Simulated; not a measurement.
# Rh3MoY4, PBE: a self-consistent calculation at fixed positions

Program: an electronic-structure code (development build), plane waves with its own PAW datasets. The cell is a crystal's, with a point defect. It was generated, and needn't be a real material.

## Input

Lengths are in Å, energies in eV and positions fractional. Keys for the starting density, mixing and convergence are left out.

```yaml
crystal:
  lattice:
    - [3.55659, 0.055371, -3.540418]
    - [0.040723, 7.066365, -0.070019]
    - [3.550196, -0.014648, 3.534024]
  atoms:
    - { symbol: Rh, position: [0.003697, 0.249825, 0.481796] }
    - { symbol: Rh, position: [0.983901, 0.755719, 0.47339] }
    - { symbol: Mo, position: [0.489861, 0.247086, 0.967768] }
    - { symbol: Rh, position: [0.532433, 0.753377, 0.025558] }
    - { symbol: "Y", position: [0.982476, 0.978393, 0.994563] }
    - { symbol: "Y", position: [0.005857, 0.506693, 0.987176] }
    - { symbol: "Y", position: [0.517482, 0.977229, 0.50621] }
    - { symbol: "Y", position: [0.523764, 0.484038, 0.513593] }
kpoints:
  mp_grid: { grid: [4, 3, 4], shift: [0.5, 0.0, 0.0] }
magnetization:
  spin_polarized: false
scf:
  occupations: { method: fermi_dirac }
  lower_state_search: "off"
hamiltonian:
  pseudopotentials: { kind: paw }
  xc: pbe
basis:
  ecutwfc: 420
```

## Result

- Free energy: -39562.0723 eV per cell, -4945.2590 eV per atom (its zero depends on the PAW datasets)
- Energy extrapolated to zero smearing: -39561.9093 eV per cell
- Valence electrons: 109
- k-points at the start of the run: 24
- Spin: not polarised

Electrons near each atom are the smooth valence density's integral over a sphere (radii in Å: Rh 1.40, Mo 1.40, Y 1.40). The spheres may overlap, only waves up to 11 Å⁻¹ are summed, and the values aren't ionic charges.

| Atom | Electrons |
|---|---|
| Rh 1 | 16.04 |
| Rh 2 | 16.18 |
| Mo 3 | 12.51 |
| Rh 4 | 16.16 |
| Y 5 | 8.96 |
| Y 6 | 8.93 |
| Y 7 | 8.97 |
| Y 8 | 8.96 |

Long-wave Fourier components of the smooth valence density, as its integral over the cell times exp(-iG·r), in electrons:

| h k l | d, Å | Re | Im |
|---|---|---|---|
| 0 1 0 | 7.065 | 1.02 | 5.11 |
| 1 0 0 | 5.017 | 3.45 | 6.05 |
| 0 0 1 | 5.009 | -3.25 | -2.12 |
| 1 1 0 | 4.134 | -5.15 | -1.16 |
| 0 1 -1 | 4.098 | -4.86 | 4.99 |
| 0 1 1 | 4.075 | 4.75 | 3.50 |
| 1 -1 0 | 4.049 | 4.97 | 2.89 |
| 1 0 1 | 3.553 | -19.2 | -3.61 |
| 1 0 -1 | 3.537 | -20.3 | 3.17 |
| 0 2 0 | 3.533 | -21.1 | 5.26 |
| 1 1 1 | 3.189 | -5.17 | -0.08 |
| 1 1 -1 | 3.188 | 0.60 | -0.93 |
| 1 -1 1 | 3.160 | 3.53 | 2.04 |
| 1 -1 -1 | 3.138 | -2.26 | 3.14 |

This state isn't known to be the ground state.
